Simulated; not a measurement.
# LuGe3, r2SCAN with spin-orbit coupling: a self-consistent calculation at fixed positions

Program: an electronic-structure code (development build), plane waves with its own PAW datasets. The cell is a known structure type with other elements put in, then strained and with its atoms displaced. It was generated, and needn't be a real material.

## Input

Lengths are in Å, energies in eV and positions fractional. Keys for the starting density, mixing and convergence are left out.

```yaml
crystal:
  lattice:
    - [4.193155, 0.008943, -0.019482]
    - [0.008943, 4.19852, -0.021959]
    - [-0.019482, -0.021959, 4.173333]
  atoms:
    - { symbol: Lu, position: [0.067719, 0.998488, 0.0536] }
    - { symbol: Ge, position: [0.010778, 0.472043, 0.510138] }
    - { symbol: Ge, position: [0.494019, 0.044949, 0.446514] }
    - { symbol: Ge, position: [0.514819, 0.591712, 0.024783] }
kpoints:
  mp_grid: { grid: [4, 4, 4], shift: [0.5, 0.0, 0.5] }
magnetization:
  noncollinear: true
  spin_orbit: true
scf:
  occupations: { method: fermi_dirac, width: 0.0139 }
hamiltonian:
  pseudopotentials: { kind: paw_fr }
  xc: r2scan
basis:
  ecutwfc: 500
```

## Result

- Free energy: -27618.9232 eV per cell, -6904.7308 eV per atom (its zero depends on the PAW datasets)
- Energy extrapolated to zero smearing: -27618.9219 eV per cell
- Valence electrons: 67
- k-points at the start of the run: 32
- Spin: spinor wavefunctions, with every site's spin moment under 0.01 μB

Electrons near each atom are the smooth valence density's integral over a sphere (radii in Å: Lu 1.40, Ge 1.40). The spheres may overlap, only waves up to 11 Å⁻¹ are summed, and the values aren't ionic charges.

| Atom | Electrons |
|---|---|
| Lu 1 | 23.22 |
| Ge 2 | 12.98 |
| Ge 3 | 13.17 |
| Ge 4 | 13.08 |

Long-wave Fourier components of the smooth valence density, as its integral over the cell times exp(-iG·r), in electrons:

| h k l | d, Å | Re | Im |
|---|---|---|---|
| 0 1 0 | 4.198 | 10.4 | 1.27 |
| 1 0 0 | 4.193 | 7.05 | -8.51 |
| 0 0 1 | 4.173 | 8.20 | -11.5 |
| 0 1 -1 | 2.975 | 8.77 | 17.7 |
| 1 1 0 | 2.973 | 4.24 | -11.6 |
| 1 0 -1 | 2.972 | 7.01 | -4.90 |
| 1 -1 0 | 2.961 | 5.43 | -3.49 |
| 0 1 1 | 2.944 | 8.83 | 1.47 |
| 1 0 1 | 2.944 | 2.30 | -4.69 |
| 1 1 -1 | 2.438 | 37.8 | -8.56 |
| 1 -1 1 | 2.416 | 33.2 | -5.05 |
| 1 -1 -1 | 2.414 | 38.2 | 1.91 |
| 1 1 1 | 2.405 | 33.2 | -15.1 |
| 0 2 0 | 2.099 | 29.6 | -8.13 |

This state isn't known to be the ground state.
